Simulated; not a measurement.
# F4Si2Al2, B3LYP: a self-consistent calculation at fixed positions

Program: an electronic-structure code (development build), plane waves with its own PAW datasets. The cell is a known structure type with other elements put in, at an estimated volume. It was generated, and needn't be a real material.

## Input

Lengths are in Å, energies in eV and positions fractional. Keys for the starting density, mixing and convergence are left out.

```yaml
crystal:
  lattice:
    - [2.597738, 4.499411, 0.0]
    - [-2.597738, 4.499411, 0.0]
    - [-2.597738, 1.4998, 4.464293]
  atoms:
    - { symbol: F, position: [0.5, 0.5, 0.0] }
    - { symbol: F, position: [0.0, 0.5, 0.0] }
    - { symbol: F, position: [0.5, 0.0, 0.0] }
    - { symbol: F, position: [0.5, 0.0, 0.5] }
    - { symbol: Si, position: [0.123, 0.754, 0.369] }
    - { symbol: Si, position: [0.877, 0.246, 0.631] }
    - { symbol: Al, position: [0.381, 0.238, 0.143] }
    - { symbol: Al, position: [0.619, 0.762, 0.857] }
kpoints:
  mp_grid: { grid: [3, 3, 2], shift: [0, 0, 0] }
magnetization:
  spin_polarized: false
scf:
  occupations: { method: cold, width: 0.216 }
hamiltonian:
  pseudopotentials: { kind: paw }
  xc: b3lyp
basis:
  ecutwfc: 420
```

## Result

The hybrid ran on the mesh above. Its free energy and density were then corrected to a 4×5×4 mesh, by adding the change that a BLYP run showed between the two meshes.

- Free energy: -5603.6505 eV per cell, -700.4563 eV per atom (its zero depends on the PAW datasets)
- Valence electrons: 42
- k-points at the start of the run: 8
- Spin: not polarised

Electrons near each atom are the smooth valence density's integral over a sphere (radii in Å: F 0.96, Si 1.40, Al 1.40). The spheres may overlap, only waves up to 11 Å⁻¹ are summed, and the values aren't ionic charges.

| Atom | Electrons |
|---|---|
| F 1 | 6.95 |
| F 2 | 6.95 |
| F 3 | 6.95 |
| F 4 | 6.98 |
| Si 5 | 2.97 |
| Si 6 | 2.97 |
| Al 7 | 6.49 |
| Al 8 | 6.49 |

Long-wave Fourier components of the smooth valence density, as its integral over the cell times exp(-iG·r), in electrons:

| h k l | d, Å | Re | Im |
|---|---|---|---|
| 0 0 1 | 4.464 | 10.7 | 0.00 |
| 0 1 1 | 4.265 | -10.7 | 0.00 |
| 1 0 0 | 4.265 | -10.6 | 0.00 |
| 1 1 0 | 4.265 | -10.6 | 0.00 |
| 1 0 -1 | 3.735 | 0.23 | 0.00 |
| 0 1 0 | 3.735 | 0.24 | 0.00 |
| 1 1 1 | 3.735 | 0.23 | 0.00 |
| 1 1 -1 | 2.686 | -1.84 | 0.00 |
| 0 1 2 | 2.686 | -1.80 | 0.00 |
| 1 0 1 | 2.686 | -1.83 | 0.00 |
| 1 2 1 | 2.598 | 1.51 | 0.00 |
| 2 1 0 | 2.598 | 1.47 | 0.00 |
| 1 -1 -1 | 2.598 | 1.51 | 0.00 |
| 0 1 -1 | 2.302 | -9.63 | 0.00 |

This state isn't known to be the ground state.
